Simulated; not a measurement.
# Pd2Si2La, r2SCAN: a self-consistent calculation at fixed positions

Program: an electronic-structure code (development build), plane waves with its own PAW datasets. The cell is a known structure type with other elements put in, then strained and with its atoms displaced. It was generated, and needn't be a real material.

## Input

Lengths are in Å, energies in eV and positions fractional. Keys for the starting density, mixing and convergence are left out.

```yaml
crystal:
  lattice:
    - [0.050476, 4.337497, -0.059626]
    - [4.13663, 0.050476, 0.034903]
    - [2.052114, 2.264778, -4.86957]
  atoms:
    - { symbol: Pd, position: [0.740222, 0.221237, 0.509457] }
    - { symbol: Pd, position: [0.220881, 0.753516, 0.517602] }
    - { symbol: Si, position: [0.435447, 0.407392, 0.206623] }
    - { symbol: Si, position: [0.651789, 0.611365, 0.725304] }
    - { symbol: La, position: [0.994391, 0.000322, 0.015959] }
kpoints:
  mp_grid: { grid: [5, 5, 4], shift: [0.0, 0.0, 0.0] }
magnetization:
  spin_polarized: false
scf:
  occupations: { method: fermi_dirac, width: 0.0838 }
  lower_state_search: "off"
hamiltonian:
  pseudopotentials: { kind: paw }
  xc: r2scan
basis:
  ecutwfc: 500
```

## Result

- Free energy: -21518.3561 eV per cell, -4303.6712 eV per atom (its zero depends on the PAW datasets)
- Energy extrapolated to zero smearing: -21518.3310 eV per cell
- Valence electrons: 55
- k-points at the start of the run: 51
- Spin: not polarised

Electrons near each atom are the smooth valence density's integral over a sphere (radii in Å: Pd 1.40, Si 1.40, La 1.40). The spheres may overlap, only waves up to 11 Å⁻¹ are summed, and the values aren't ionic charges.

| Atom | Electrons |
|---|---|
| Pd 1 | 17.66 |
| Pd 2 | 17.62 |
| Si 3 | 3.56 |
| Si 4 | 4.03 |
| La 5 | 8.26 |

Long-wave Fourier components of the smooth valence density, as the integral over the cell of the density times exp(-iG·r), in electrons:

| h k l | d, Å | Re | Im |
|---|---|---|---|
| 0 0 1 | 4.855 | -22.6 | 1.92 |
| 1 0 1 | 4.002 | 2.27 | -0.24 |
| 1 0 0 | 3.917 | 4.59 | 1.23 |
| 0 1 0 | 3.829 | 5.45 | 0.37 |
| 0 1 1 | 3.781 | -0.22 | -0.92 |
| 1 1 1 | 3.029 | -17.2 | -3.31 |
| 1 -1 0 | 2.957 | -16.9 | -1.33 |
| 1 0 2 | 2.630 | 4.15 | -0.38 |
| 1 1 2 | 2.578 | 23.0 | 0.17 |
| 0 1 -1 | 2.571 | 2.00 | -0.13 |
| 1 -1 1 | 2.562 | 23.0 | -1.00 |
| 1 1 0 | 2.562 | 23.0 | 4.06 |
| 1 0 -1 | 2.559 | 1.70 | -0.28 |
| 0 1 2 | 2.527 | 6.47 | -0.56 |

This state isn't known to be the ground state.
